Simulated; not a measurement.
# Si3As6, PBE: a self-consistent calculation at fixed positions

Program: an electronic-structure code (development build), plane waves with its own PAW datasets. The cell is a known structure type with other elements put in, at an estimated volume. It was generated, and needn't be a real material.

## Input

Lengths are in Å, energies in eV and positions fractional. Keys for the starting density, mixing and convergence are left out.

```yaml
crystal:
  lattice:
    - [3.116646, 5.398184, 0.0]
    - [-3.116646, 5.398184, 0.0]
    - [0.0, 0.0, 6.857047]
  atoms:
    - { symbol: Si, position: [0.47, 0.53, 0.66667] }
    - { symbol: Si, position: [0.0, 0.47, 0.33334] }
    - { symbol: Si, position: [0.53, 0.0, 0.0] }
    - { symbol: As, position: [0.4146, 0.8532, 0.78543] }
    - { symbol: As, position: [0.7322, 0.4146, 0.4521] }
    - { symbol: As, position: [0.8532, 0.7322, 0.11876] }
    - { symbol: As, position: [0.2678, 0.1468, 0.21457] }
    - { symbol: As, position: [0.1468, 0.5854, 0.5479] }
    - { symbol: As, position: [0.5854, 0.2678, 0.88124] }
kpoints:
  mp_grid: { grid: [4, 4, 3], shift: [0.0, 0.0, 0.5] }
magnetization:
  spin_polarized: false
scf:
  occupations: { method: fermi_dirac }
  lower_state_search: "off"
hamiltonian:
  pseudopotentials: { kind: paw }
  xc: pbe
basis:
  ecutwfc: 420
```

## Result

- Free energy: -31029.9338 eV per cell, -3447.7704 eV per atom (its zero depends on the PAW datasets)
- Energy extrapolated to zero smearing: -31029.8321 eV per cell
- Valence electrons: 102
- k-points at the start of the run: 9
- Spin: not polarised

Electrons near each atom are the smooth valence density's integral over a sphere (radii in Å: Si 1.40, As 1.40). The spheres may overlap, only waves up to 11 Å⁻¹ are summed, and the values aren't ionic charges.

| Atom | Electrons |
|---|---|
| Si 1 | 5.03 |
| Si 2 | 5.03 |
| Si 3 | 5.03 |
| As 4 | 14.51 |
| As 5 | 14.51 |
| As 6 | 14.51 |
| As 7 | 14.51 |
| As 8 | 14.51 |
| As 9 | 14.51 |

Long-wave Fourier components of the smooth valence density, as its integral over the cell times exp(-iG·r), in electrons:

| h k l | d, Å | Re | Im |
|---|---|---|---|
| 0 1 0 | 5.398 | -12.1 | 0.00 |
| 1 1 0 | 5.398 | -12.1 | 0.00 |
| 1 0 0 | 5.398 | -12.1 | 0.00 |
| 0 1 1 | 4.242 | 18.3 | 0.00 |
| 0 1 -1 | 4.242 | 31.9 | 0.00 |
| 1 1 1 | 4.242 | -15.9 | 27.6 |
| 1 1 -1 | 4.242 | -9.15 | -15.8 |
| 1 0 1 | 4.242 | -9.15 | -15.8 |
| 1 0 -1 | 4.242 | -15.9 | 27.6 |
| 1 2 0 | 3.117 | -13.9 | -24.4 |
| 1 -1 0 | 3.117 | -13.9 | -24.4 |
| 2 1 0 | 3.117 | -13.9 | 24.4 |
| 0 1 2 | 2.894 | -4.08 | 0.00 |
| 0 1 -2 | 2.894 | -41.5 | 0.00 |

This state isn't known to be the ground state.
